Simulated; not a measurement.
# YPd2Si2O3SrZr, PBE: a self-consistent calculation at fixed positions

Program: an electronic-structure code (development build), plane waves with its own PAW datasets. The cell is a stack of two films. It was generated, and needn't be a real material.

## Input

Lengths are in Å, energies in eV and positions fractional. Keys for the starting density, mixing and convergence are left out.

```yaml
crystal:
  lattice:
    - [4.138201, 0.045981, -0.029403]
    - [0.045981, 4.355505, -0.016277]
    - [-0.070165, -0.038841, 10.050593]
  atoms:
    - { symbol: "Y", position: [0.248768, 0.498159, 0.202321] }
    - { symbol: Pd, position: [0.233886, 0.906548, 0.454299] }
    - { symbol: Pd, position: [0.749709, 0.444555, 0.438809] }
    - { symbol: Si, position: [0.680858, 0.992398, 0.326865] }
    - { symbol: Si, position: [0.721377, 0.943177, 0.057021] }
    - { symbol: O, position: [0.616121, 0.738511, 0.653898] }
    - { symbol: O, position: [0.588328, 0.250226, 0.841885] }
    - { symbol: O, position: [0.08318, 0.233745, 0.660118] }
    - { symbol: Sr, position: [0.080456, 0.744079, 0.855626] }
    - { symbol: Zr, position: [0.587153, 0.220802, 0.639179] }
kpoints:
  mp_grid: { grid: [4, 4, 2], shift: [0.0, 0.0, 0.0] }
magnetization:
  spin_polarized: false
scf:
  occupations: { method: methfessel_paxton, width: 0.1276 }
  lower_state_search: "off"
hamiltonian:
  pseudopotentials: { kind: paw }
  xc: pbe
basis:
  ecutwfc: 420
```

## Result

- Free energy: -28501.6941 eV per cell, -2850.1694 eV per atom (its zero depends on the PAW datasets)
- Energy extrapolated to zero smearing: -28501.6934 eV per cell
- Valence electrons: 95
- k-points at the start of the run: 20
- Spin: not polarised

Electrons near each atom are the smooth valence density's integral over a sphere (radii in Å: Y 1.40, Pd 1.40, Si 1.40, O 0.95, Sr 1.40, Zr 1.40). The spheres may overlap, only waves up to 11 Å⁻¹ are summed, and the values aren't ionic charges.

| Atom | Electrons |
|---|---|
| Y 1 | 8.73 |
| Pd 2 | 17.34 |
| Pd 3 | 17.54 |
| Si 4 | 3.62 |
| Si 5 | 3.02 |
| O 6 | 5.63 |
| O 7 | 5.57 |
| O 8 | 5.69 |
| Sr 9 | 8.03 |
| Zr 10 | 10.56 |

Long-wave Fourier components of the smooth valence density, as its integral over the cell times exp(-iG·r), in electrons:

| h k l | d, Å | Re | Im |
|---|---|---|---|
| 0 0 1 | 10.050 | -32.6 | 5.05 |
| 0 0 2 | 5.025 | 7.68 | 7.99 |
| 0 1 0 | 4.355 | -3.17 | -2.97 |
| 1 0 0 | 4.137 | -4.90 | 1.69 |
| 0 1 -1 | 4.006 | -7.39 | -3.47 |
| 0 1 1 | 3.985 | 4.90 | 10.1 |
| 1 0 -1 | 3.845 | 10.1 | -0.48 |
| 1 0 1 | 3.807 | -3.08 | -7.28 |
| 0 0 3 | 3.350 | -10.0 | -10.8 |
| 0 1 -2 | 3.303 | 12.2 | 5.78 |
| 0 1 2 | 3.279 | -2.19 | 4.67 |
| 1 0 -2 | 3.216 | 3.09 | -3.33 |
| 1 0 2 | 3.172 | 1.17 | 8.01 |
| 1 1 0 | 3.032 | 12.5 | -7.24 |

This state isn't known to be the ground state.
